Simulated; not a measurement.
# W2Sr4O12Co2, PBE +U: a self-consistent calculation at fixed positions

Program: an electronic-structure code (development build), plane waves with its own PAW datasets. The cell matches entry 1541622 of the Crystallography Open Database, at 0.971 times its volume per atom.

## Input

Lengths are in Å, energies in eV and positions fractional. Keys for the starting density, mixing and convergence are left out.

```yaml
crystal:
  lattice:
    - [3.91314491, 3.91314491, 7.82628983]
    - [-3.91314491, 3.91314491, 0.0]
    - [3.91314491, 3.91314491, 0.0]
  atoms:
    - { symbol: W, position: [0.0, 0.0, 0.0] }
    - { symbol: W, position: [0.5, 0.5, 0.0] }
    - { symbol: Sr, position: [0.25, 0.0, 0.25] }
    - { symbol: Sr, position: [0.75, 0.5, 0.25] }
    - { symbol: Sr, position: [0.25, 0.5, 0.75] }
    - { symbol: Sr, position: [0.75, 0.0, 0.75] }
    - { symbol: O, position: [0.0, 0.75, 0.25] }
    - { symbol: O, position: [0.5, 0.25, 0.25] }
    - { symbol: O, position: [0.0, 0.25, 0.25] }
    - { symbol: O, position: [0.5, 0.75, 0.25] }
    - { symbol: O, position: [0.0, 0.25, 0.75] }
    - { symbol: O, position: [0.5, 0.75, 0.75] }
    - { symbol: O, position: [0.0, 0.75, 0.75] }
    - { symbol: O, position: [0.5, 0.25, 0.75] }
    - { symbol: O, position: [0.25, 0.0, 0.75] }
    - { symbol: O, position: [0.75, 0.5, 0.75] }
    - { symbol: O, position: [0.25, 0.5, 0.25] }
    - { symbol: O, position: [0.75, 0.0, 0.25] }
    - { symbol: Co, position: [0.0, 0.5, 0.5] }
    - { symbol: Co, position: [0.5, 0.0, 0.5] }
kpoints:
  mp_grid: { grid: [3, 3, 4], shift: [0.0, 0.5, 0.5] }
magnetization:
  spin_polarized: true
scf:
  occupations: { method: methfessel_paxton, width: 0.1548 }
hamiltonian:
  pseudopotentials: { kind: paw }
  xc: pbe
  hubbard:
    projectors: atomic
    sites:
      - { species: Co, l: d, u_eff: 3.53 }
      - { species: W, l: d, u_eff: 2.55 }
basis:
  ecutwfc: 420
```

## Result

- Free energy: -52015.0192 eV per cell, -2600.7510 eV per atom (its zero depends on the PAW datasets)
- Energy extrapolated to zero smearing: -52015.0192 eV per cell
- Valence electrons: 174
- k-points at the start of the run: 18 (the crystal's symmetry wasn't imposed)
- Spin: collinear
- Total spin moment of the cell: about 6.1 μB

Electrons near each atom are the smooth valence density's integral over a sphere (radii in Å: W 1.40, Sr 1.40, O 0.95, Co 1.39). The spheres may overlap, only waves up to 11 Å⁻¹ are summed, and the values aren't ionic charges. The spin moments are the program's own, from other spheres that don't overlap.

| Atom | Electrons | Spin moment, μB |
|---|---|---|
| W 1 | 13.28 | 0.02 |
| W 2 | 13.28 | 0.02 |
| Sr 3 | 8.05 | 0.00 |
| Sr 4 | 8.05 | 0.00 |
| Sr 5 | 8.05 | 0.00 |
| Sr 6 | 8.05 | 0.00 |
| O 7 | 5.76 | 0.05 |
| O 8 | 5.76 | 0.05 |
| O 9 | 5.76 | 0.05 |
| O 10 | 5.76 | 0.05 |
| O 11 | 5.76 | 0.05 |
| O 12 | 5.76 | 0.05 |
| O 13 | 5.76 | 0.05 |
| O 14 | 5.76 | 0.05 |
| O 15 | 5.75 | 0.05 |
| O 16 | 5.75 | 0.05 |
| O 17 | 5.75 | 0.05 |
| O 18 | 5.75 | 0.05 |
| Co 19 | 17.38 | 2.50 |
| Co 20 | 17.38 | 2.50 |

Long-wave Fourier components of the smooth valence density, as its integral over the cell times exp(-iG·r), in electrons:

| h k l | d, Å | Re | Im |
|---|---|---|---|
| 0 0 1 | 4.519 | -9.02 | 0.00 |
| 1 1 0 | 4.519 | -9.02 | 0.00 |
| 1 -1 0 | 4.519 | -9.03 | 0.00 |
| 2 0 1 | 4.519 | -9.03 | 0.00 |
| 2 0 0 | 3.913 | 42.3 | 0.00 |
| 1 1 1 | 3.913 | 42.3 | 0.00 |
| 1 -1 1 | 3.913 | 42.3 | 0.00 |
| 0 1 1 | 3.500 | 0.03 | 0.00 |
| 2 1 1 | 3.500 | -0.03 | 0.00 |
| 2 -1 0 | 3.195 | -0.03 | 0.00 |
| 3 0 1 | 3.195 | 0.03 | 0.00 |
| 1 -1 -1 | 2.767 | 36.5 | 0.00 |
| 1 1 -1 | 2.767 | 36.4 | 0.00 |
| 3 1 1 | 2.767 | 36.5 | 0.00 |

This state isn't known to be the ground state.
